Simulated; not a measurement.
# V2Se4Na2, PBE +U: a self-consistent calculation at fixed positions

Program: an electronic-structure code (development build), plane waves with its own PAW datasets. The cell is a known structure type with other elements put in, at an estimated volume. It was generated, and needn't be a real material.

## Input

Lengths are in Å, energies in eV and positions fractional. Keys for the starting density, mixing and convergence are left out.

```yaml
crystal:
  lattice:
    - [0.0, 6.038738, 0.0]
    - [3.486468, 0.0, 0.0]
    - [0.0, -2.012909, 7.300818]
  atoms:
    - { symbol: V, position: [0.0, 0.0, 0.0] }
    - { symbol: V, position: [0.5, 0.5, 0.0] }
    - { symbol: Se, position: [0.11, 0.5, 0.83] }
    - { symbol: Se, position: [0.61, 0.0, 0.83] }
    - { symbol: Na, position: [0.33, 0.5, 0.49] }
    - { symbol: Na, position: [0.83, 0.0, 0.49] }
    - { symbol: Se, position: [0.4, 0.0, 0.2] }
    - { symbol: Se, position: [0.9, 0.5, 0.2] }
kpoints:
  mp_grid: { grid: [3, 5, 3], shift: [0.0, 0.0, 0.0] }
magnetization:
  spin_polarized: true
scf:
  occupations: { method: fermi_dirac }
hamiltonian:
  pseudopotentials: { kind: paw }
  xc: pbe
  hubbard:
    projectors: all-electron-ortho-atomic
    sites: [{ species: V, l: d, u_eff: 1.13 }]
    double_counting: amf
basis:
  ecutwfc: 420
```

## Result

- Free energy: -30679.6851 eV per cell, -3834.9606 eV per atom (its zero depends on the PAW datasets)
- Energy extrapolated to zero smearing: -30679.6172 eV per cell
- Valence electrons: 108
- k-points at the start of the run: 23 (the crystal's symmetry wasn't imposed)
- Spin: collinear
- Total spin moment of the cell: about 0.0 μB

Electrons near each atom are the smooth valence density's integral over a sphere (radii in Å: V 1.40, Se 1.40, Na 1.40). The spheres may overlap, only waves up to 11 Å⁻¹ are summed, and the values aren't ionic charges. The spin moments are the program's own, from other spheres that don't overlap.

| Atom | Electrons | Spin moment, μB |
|---|---|---|
| V 1 | 12.61 | 1.38 |
| V 2 | 12.61 | -1.38 |
| Se 3 | 15.35 | 0.00 |
| Se 4 | 15.35 | 0.00 |
| Na 5 | 8.27 | 0.01 |
| Na 6 | 8.27 | -0.01 |
| Se 7 | 15.23 | 0.00 |
| Se 8 | 15.23 | 0.00 |

Long-wave Fourier components of the smooth valence density, as the integral over the cell of the density times exp(-iG·r), in electrons:

| h k l | d, Å | Re | Im |
|---|---|---|---|
| 0 0 1 | 7.301 | 30.7 | -3.30 |
| 0 0 2 | 3.650 | -0.11 | 8.11 |
| 1 1 0 | 2.991 | -11.4 | 12.8 |
| 1 -1 0 | 2.991 | -11.4 | 12.8 |
| 2 0 -1 | 2.991 | -11.4 | -12.8 |
| 1 1 -1 | 2.911 | 20.1 | -10.4 |
| 1 -1 -1 | 2.911 | 20.1 | -10.4 |
| 2 0 0 | 2.911 | 20.1 | 10.5 |
| 1 1 1 | 2.644 | -24.9 | -7.01 |
| 1 -1 1 | 2.644 | -24.9 | -7.01 |
| 2 0 -2 | 2.644 | -24.9 | 7.02 |
| 2 0 1 | 2.486 | 58.4 | -15.8 |
| 1 1 -2 | 2.486 | 58.6 | 15.8 |
| 1 -1 -2 | 2.486 | 58.6 | 15.8 |

This state isn't known to be the ground state.
